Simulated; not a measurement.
# Ti2O4, r2SCAN: a self-consistent calculation at fixed positions

Program: an electronic-structure code (development build), plane waves with its own PAW datasets. The cell is strained, with displaced atoms. It was generated, and needn't be a real material.

## Input

Lengths are in Å, energies in eV and positions fractional. Keys for the starting density, mixing and convergence are left out.

```yaml
crystal:
  lattice:
    - [-1.85008684, 1.86283473, 4.64964498]
    - [1.90582538, -1.86964417, 4.67450632]
    - [1.82717714, 1.84673447, -4.65235157]
  atoms:
    - { symbol: Ti, position: [0.00930119, 0.00492653, 0.02050041] }
    - { symbol: Ti, position: [0.75556025, 0.24611661, 0.50339862] }
    - { symbol: O, position: [0.17141101, 0.1856344, 0.99003782] }
    - { symbol: O, position: [0.92283254, 0.42501627, 0.50324002] }
    - { symbol: O, position: [0.57589502, 0.06624267, 0.50095768] }
    - { symbol: O, position: [0.84524527, 0.84805399, 0.0392247] }
kpoints:
  mp_grid: { grid: [5, 5, 7], shift: [0.5, 0.0, 0.0] }
magnetization:
  spin_polarized: false
scf:
  occupations: { method: fermi_dirac }
  lower_state_search: "off"
hamiltonian:
  pseudopotentials: { kind: paw }
  xc: r2scan
basis:
  ecutwfc: 500
```

## Result

- Free energy: -7286.1357 eV per cell, -1214.3560 eV per atom (its zero depends on the PAW datasets)
- Energy extrapolated to zero smearing: -7286.1357 eV per cell
- Valence electrons: 48
- k-points at the start of the run: 88
- Spin: not polarised

Electrons near each atom are the smooth valence density's integral over a sphere (radii in Å: Ti 1.40, O 0.95). The spheres may overlap, only waves up to 11 Å⁻¹ are summed, and the values aren't ionic charges.

| Atom | Electrons |
|---|---|
| Ti 1 | 13.43 |
| Ti 2 | 13.68 |
| O 3 | 5.95 |
| O 4 | 6.05 |
| O 5 | 5.99 |
| O 6 | 6.08 |

Long-wave Fourier components of the smooth valence density, as its integral over the cell times exp(-iG·r), in electrons:

| h k l | d, Å | Re | Im |
|---|---|---|---|
| 1 1 -1 | 4.662 | -0.26 | 0.99 |
| 0 1 0 | 3.479 | 13.0 | -13.0 |
| 1 0 -1 | 3.451 | 11.6 | -11.8 |
| 0 1 -1 | 3.448 | 10.7 | 12.8 |
| 1 0 0 | 3.445 | 13.2 | 11.7 |
| 1 -1 0 | 2.647 | -0.01 | 0.84 |
| 0 0 1 | 2.615 | -0.19 | -1.36 |
| 1 2 -1 | 2.402 | -1.26 | -0.28 |
| 1 2 -2 | 2.384 | -1.76 | 3.03 |
| 2 1 -1 | 2.381 | -2.20 | 2.48 |
| 2 1 -2 | 2.374 | -1.04 | -0.84 |
| 2 2 -2 | 2.331 | 7.46 | 0.60 |
| 0 2 -1 | 2.312 | 2.05 | 1.06 |
| 2 0 -1 | 2.293 | 2.84 | -0.25 |

This state isn't known to be the ground state.
